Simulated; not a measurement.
# Sb2Cd4Cl4O6, a composed functional: a self-consistent calculation at fixed positions

Program: an electronic-structure code (development build), plane waves with its own PAW datasets. The cell is a known structure type with other elements put in, then strained and with its atoms displaced. It was generated, and needn't be a real material.

## Input

Lengths are in Å, energies in eV and positions fractional. Keys for the starting density, mixing and convergence are left out.

```yaml
crystal:
  lattice:
    - [6.246767, -0.006817, -0.004475]
    - [0.806422, 6.18407, 0.075882]
    - [2.830898, 2.589571, 6.683298]
  atoms:
    - { symbol: Sb, position: [0.23218, 0.219075, 0.764792] }
    - { symbol: Sb, position: [0.756489, 0.779822, 0.224846] }
    - { symbol: Cd, position: [0.70265, 0.576429, 0.722386] }
    - { symbol: Cd, position: [0.264205, 0.436668, 0.286565] }
    - { symbol: Cd, position: [0.277492, 0.801039, 0.529859] }
    - { symbol: Cd, position: [0.739958, 0.176021, 0.441678] }
    - { symbol: Cl, position: [0.119138, 0.074537, 0.241605] }
    - { symbol: Cl, position: [0.842688, 0.920199, 0.767552] }
    - { symbol: Cl, position: [0.724504, 0.333845, 0.09248] }
    - { symbol: Cl, position: [0.277642, 0.70076, 0.913531] }
    - { symbol: O, position: [0.508688, 0.32078, 0.715786] }
    - { symbol: O, position: [0.48885, 0.680928, 0.306753] }
    - { symbol: O, position: [0.342007, 0.187689, 0.531966] }
    - { symbol: O, position: [0.687367, 0.835266, 0.46142] }
    - { symbol: O, position: [0.080517, 0.486153, 0.644042] }
    - { symbol: O, position: [0.903739, 0.487626, 0.336327] }
kpoints:
  mp_grid: { grid: [3, 3, 3], shift: [0.5, 0.5, 0.0] }
magnetization:
  spin_polarized: false
scf:
  occupations: { method: fermi_dirac }
  lower_state_search: "off"
hamiltonian:
  pseudopotentials: { kind: paw }
  xc: { exchange: r2scan, correlation: pbe }
basis:
  ecutwfc: 500
```

## Result

- Free energy: -53815.8844 eV per cell, -3363.4928 eV per atom (its zero depends on the PAW datasets)
- Energy extrapolated to zero smearing: -53815.8137 eV per cell
- Valence electrons: 174
- k-points at the start of the run: 14
- Spin: not polarised

Electrons near each atom are the smooth valence density's integral over a sphere (radii in Å: Sb 1.40, Cd 1.40, Cl 1.28, O 0.95). The spheres may overlap, only waves up to 11 Å⁻¹ are summed, and the values aren't ionic charges.

| Atom | Electrons |
|---|---|
| Sb 1 | 14.33 |
| Sb 2 | 14.34 |
| Cd 3 | 18.79 |
| Cd 4 | 18.73 |
| Cd 5 | 18.74 |
| Cd 6 | 18.95 |
| Cl 7 | 6.33 |
| Cl 8 | 6.28 |
| Cl 9 | 6.31 |
| Cl 10 | 6.27 |
| O 11 | 5.84 |
| O 12 | 6.02 |
| O 13 | 5.94 |
| O 14 | 5.89 |
| O 15 | 5.79 |
| O 16 | 5.80 |

Long-wave Fourier components of the smooth valence density, as its integral over the cell times exp(-iG·r), in electrons:

| h k l | d, Å | Re | Im |
|---|---|---|---|
| 0 0 1 | 6.653 | -48.2 | -3.43 |
| 1 0 0 | 5.811 | -10.3 | 1.47 |
| 0 1 0 | 5.739 | -19.0 | 1.66 |
| 0 1 1 | 5.471 | -4.34 | -0.53 |
| 1 0 1 | 5.401 | 11.2 | -1.92 |
| 1 1 1 | 4.654 | 10.6 | -3.83 |
| 1 -1 0 | 4.120 | 11.6 | 7.53 |
| 1 1 0 | 4.048 | -3.42 | -1.00 |
| 1 0 -1 | 3.776 | 3.50 | 5.82 |
| 0 1 -1 | 3.714 | -6.68 | 0.73 |
| 1 1 2 | 3.616 | 27.2 | 7.35 |
| 1 -1 -1 | 3.538 | -9.53 | -11.3 |
| 0 1 2 | 3.500 | 39.4 | 5.56 |
| 1 -1 1 | 3.468 | 46.8 | 0.15 |

This state isn't known to be the ground state.
